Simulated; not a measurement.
# Pb4Pd2Sr2TlO6W, PBE: a self-consistent calculation at fixed positions

Program: an electronic-structure code (development build), plane waves with its own PAW datasets. The cell is a stack of two films. It was generated, and needn't be a real material.

## Input

Lengths are in Å, energies in eV and positions fractional. Keys for the starting density, mixing and convergence are left out.

```yaml
crystal:
  lattice:
    - [5.576984, 0.003009, -0.017012]
    - [-2.702504, -5.03266, -0.024371]
    - [-0.031367, 0.068722, 10.919246]
  atoms:
    - { symbol: Pb, position: [0.540122, 0.57423, 0.221316] }
    - { symbol: Pb, position: [0.864971, 0.252881, 0.056284] }
    - { symbol: Pb, position: [0.054213, 0.093112, 0.361494] }
    - { symbol: Pb, position: [0.190924, 0.926625, 0.074677] }
    - { symbol: Pd, position: [0.555547, 0.097106, 0.282919] }
    - { symbol: Pd, position: [0.088845, 0.57685, 0.30065] }
    - { symbol: Sr, position: [0.546215, 0.777088, 0.532372] }
    - { symbol: Sr, position: [0.17293, 0.081468, 0.794266] }
    - { symbol: Tl, position: [0.514501, 0.76509, 0.919712] }
    - { symbol: O, position: [0.002934, 0.271801, 0.557957] }
    - { symbol: O, position: [0.683666, 0.132767, 0.776322] }
    - { symbol: O, position: [0.665575, 0.609998, 0.782902] }
    - { symbol: O, position: [0.0065, 0.755685, 0.547532] }
    - { symbol: O, position: [0.538921, 0.291822, 0.54621] }
    - { symbol: O, position: [0.182426, 0.610045, 0.772434] }
    - { symbol: W, position: [0.850024, 0.415842, 0.657671] }
kpoints:
  mp_grid: { grid: [4, 4, 2], shift: [0.0, 0.5, 0.5] }
magnetization:
  spin_polarized: false
scf:
  occupations: { method: gaussian, width: 0.0842 }
  lower_state_search: "off"
hamiltonian:
  pseudopotentials: { kind: paw }
  xc: pbe
basis:
  ecutwfc: 420
```

## Result

- Free energy: -93896.4717 eV per cell, -5868.5295 eV per atom (its zero depends on the PAW datasets)
- Energy extrapolated to zero smearing: -93896.4580 eV per cell
- Valence electrons: 175
- k-points at the start of the run: 16
- Spin: not polarised

Electrons near each atom are the smooth valence density's integral over a sphere (radii in Å: Pb 1.40, Pd 1.40, Sr 1.40, Tl 1.40, O 0.95, W 1.40). The spheres may overlap, only waves up to 11 Å⁻¹ are summed, and the values aren't ionic charges.

| Atom | Electrons |
|---|---|
| Pb 1 | 12.05 |
| Pb 2 | 12.00 |
| Pb 3 | 12.01 |
| Pb 4 | 12.08 |
| Pd 5 | 17.25 |
| Pd 6 | 17.23 |
| Sr 7 | 7.99 |
| Sr 8 | 7.97 |
| Tl 9 | 11.41 |
| O 10 | 5.74 |
| O 11 | 5.66 |
| O 12 | 5.59 |
| O 13 | 5.56 |
| O 14 | 5.60 |
| O 15 | 5.62 |
| W 16 | 13.01 |

Long-wave Fourier components of the smooth valence density, as its integral over the cell times exp(-iG·r), in electrons:

| h k l | d, Å | Re | Im |
|---|---|---|---|
| 0 0 1 | 10.918 | -7.81 | -16.4 |
| 0 0 2 | 5.459 | -24.8 | 1.62 |
| 0 1 0 | 5.031 | 0.27 | -2.71 |
| 1 0 0 | 4.912 | 4.92 | 5.21 |
| 1 -1 0 | 4.843 | -26.4 | 3.81 |
| 0 1 -1 | 4.591 | 12.2 | 14.8 |
| 0 1 1 | 4.547 | 6.82 | 0.35 |
| 1 0 -1 | 4.498 | 1.42 | -5.67 |
| 1 0 1 | 4.461 | -20.3 | -2.75 |
| 1 -1 1 | 4.429 | -0.44 | 11.4 |
| 1 -1 -1 | 4.426 | 1.45 | -1.36 |
| 0 1 -2 | 3.723 | 21.5 | -8.14 |
| 0 1 2 | 3.676 | 4.81 | 12.7 |
| 1 0 -2 | 3.672 | -3.41 | 6.35 |

This state isn't known to be the ground state.
